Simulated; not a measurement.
# NGeCa3, PBE: a self-consistent calculation at fixed positions

Program: an electronic-structure code (development build), plane waves with its own PAW datasets. The cell matches entry 1527231 of the Crystallography Open Database, at 1.046 times its volume per atom.

## Input

Lengths are in Å, energies in eV and positions fractional. Keys for the starting density, mixing and convergence are left out.

```yaml
crystal:
  lattice:
    - [4.829611, 0.0, 0.0]
    - [0.0, 4.829611, 0.0]
    - [0.0, 0.0, 4.829611]
  atoms:
    - { symbol: "N", position: [0.5, 0.5, 0.5] }
    - { symbol: Ge, position: [0.0, 0.0, 0.0] }
    - { symbol: Ca, position: [0.0, 0.5, 0.5] }
    - { symbol: Ca, position: [0.5, 0.0, 0.5] }
    - { symbol: Ca, position: [0.5, 0.5, 0.0] }
kpoints:
  mp_grid: { grid: [4, 4, 4], shift: [0.5, 0.5, 0.5] }
magnetization:
  spin_polarized: false
scf:
  occupations: { method: cold, width: 0.1849 }
  lower_state_search: "off"
hamiltonian:
  pseudopotentials: { kind: paw }
  xc: pbe
basis:
  ecutwfc: 420
```

## Result

- Free energy: -10133.1698 eV per cell, -2026.6340 eV per atom (its zero depends on the PAW datasets)
- Energy extrapolated to zero smearing: -10133.1631 eV per cell
- Valence electrons: 49
- k-points at the start of the run: 4
- Spin: not polarised

Electrons near each atom are the smooth valence density's integral over a sphere (radii in Å: N 1.02, Ge 1.40, Ca 1.40). The spheres may overlap, only waves up to 11 Å⁻¹ are summed, and the values aren't ionic charges.

| Atom | Electrons |
|---|---|
| N 1 | 4.76 |
| Ge 2 | 12.74 |
| Ca 3 | 8.52 |
| Ca 4 | 8.52 |
| Ca 5 | 8.52 |

Long-wave Fourier components of the smooth valence density, as its integral over the cell times exp(-iG·r), in electrons:

| h k l | d, Å | Re | Im |
|---|---|---|---|
| 0 0 1 | 4.830 | -0.20 | 0.00 |
| 0 1 0 | 4.830 | -0.20 | 0.00 |
| 1 0 0 | 4.830 | -0.20 | 0.00 |
| 0 1 1 | 3.415 | 8.15 | 0.00 |
| 0 1 -1 | 3.415 | 8.15 | 0.00 |
| 1 0 1 | 3.415 | 8.15 | 0.00 |
| 1 0 -1 | 3.415 | 8.15 | 0.00 |
| 1 1 0 | 3.415 | 8.15 | 0.00 |
| 1 -1 0 | 3.415 | 8.15 | 0.00 |
| 1 1 1 | 2.788 | 21.8 | 0.00 |
| 1 1 -1 | 2.788 | 21.8 | 0.00 |
| 1 -1 1 | 2.788 | 21.8 | 0.00 |
| 1 -1 -1 | 2.788 | 21.8 | 0.00 |
| 0 0 2 | 2.415 | 24.9 | 0.00 |

This state isn't known to be the ground state.
